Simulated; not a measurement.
# Sr2As4Cu8, PBE: a self-consistent calculation at fixed positions

Program: an electronic-structure code (development build), plane waves with its own PAW datasets. The cell is strained, with displaced atoms. It was generated, and needn't be a real material.

## Input

Lengths are in Å, energies in eV and positions fractional. Keys for the starting density, mixing and convergence are left out.

```yaml
crystal:
  lattice:
    - [6.426161, 3.724984, -0.010124]
    - [-2.152442, 3.742977, 0.015916]
    - [-0.019022, -2.472118, 7.995112]
  atoms:
    - { symbol: Sr, position: [0.002754, 0.048629, 0.993494] }
    - { symbol: Sr, position: [0.505502, 0.473107, 0.977275] }
    - { symbol: As, position: [0.091638, 0.358501, 0.727606] }
    - { symbol: As, position: [0.603456, 0.857827, 0.767231] }
    - { symbol: As, position: [0.361075, 0.11361, 0.244048] }
    - { symbol: As, position: [0.821343, 0.582829, 0.285767] }
    - { symbol: Cu, position: [0.053383, 0.200006, 0.379765] }
    - { symbol: Cu, position: [0.553855, 0.742695, 0.442879] }
    - { symbol: Cu, position: [0.447626, 0.26767, 0.551895] }
    - { symbol: Cu, position: [0.903559, 0.812763, 0.564508] }
    - { symbol: Cu, position: [0.182061, 0.690823, 0.327681] }
    - { symbol: Cu, position: [0.683592, 0.186404, 0.282973] }
    - { symbol: Cu, position: [0.267056, 0.879512, 0.723172] }
    - { symbol: Cu, position: [0.812608, 0.300151, 0.690667] }
kpoints:
  mp_grid: { grid: [3, 4, 3], shift: [0.0, 0.0, 0.0] }
magnetization:
  spin_polarized: false
scf:
  occupations: { method: fermi_dirac }
  lower_state_search: "off"
hamiltonian:
  pseudopotentials: { kind: paw }
  xc: pbe
basis:
  ecutwfc: 420
```

## Result

- Free energy: -79515.7999 eV per cell, -5679.7000 eV per atom (its zero depends on the PAW datasets)
- Energy extrapolated to zero smearing: -79515.7645 eV per cell
- Valence electrons: 232
- k-points at the start of the run: 19
- Spin: not polarised

Electrons near each atom are the smooth valence density's integral over a sphere (radii in Å: Sr 1.40, As 1.40, Cu 1.40). The spheres may overlap, only waves up to 11 Å⁻¹ are summed, and the values aren't ionic charges.

| Atom | Electrons |
|---|---|
| Sr 1 | 8.08 |
| Sr 2 | 8.11 |
| As 3 | 14.44 |
| As 4 | 14.10 |
| As 5 | 14.12 |
| As 6 | 14.67 |
| Cu 7 | 18.51 |
| Cu 8 | 18.53 |
| Cu 9 | 18.37 |
| Cu 10 | 18.62 |
| Cu 11 | 18.46 |
| Cu 12 | 18.98 |
| Cu 13 | 18.48 |
| Cu 14 | 18.87 |

Long-wave Fourier components of the smooth valence density, as its integral over the cell times exp(-iG·r), in electrons:

| h k l | d, Å | Re | Im |
|---|---|---|---|
| 0 0 1 | 8.001 | -72.0 | -3.10 |
| 1 0 0 | 7.337 | 0.60 | 6.14 |
| 1 0 -1 | 5.883 | -2.76 | -7.31 |
| 1 0 1 | 5.032 | -2.04 | -2.41 |
| 0 1 0 | 4.176 | 14.5 | -9.39 |
| 0 1 -1 | 4.161 | 4.10 | -10.2 |
| 0 0 2 | 4.001 | -47.2 | 14.7 |
| 1 0 -2 | 3.767 | -19.0 | 2.55 |
| 1 1 -1 | 3.691 | -3.68 | -3.83 |
| 1 -1 0 | 3.687 | -13.2 | -5.32 |
| 2 0 0 | 3.669 | 5.15 | -6.18 |
| 1 1 0 | 3.574 | 0.48 | -15.4 |
| 1 -1 1 | 3.552 | -16.7 | 2.56 |
| 2 0 -1 | 3.551 | 2.55 | -9.51 |

This state isn't known to be the ground state.
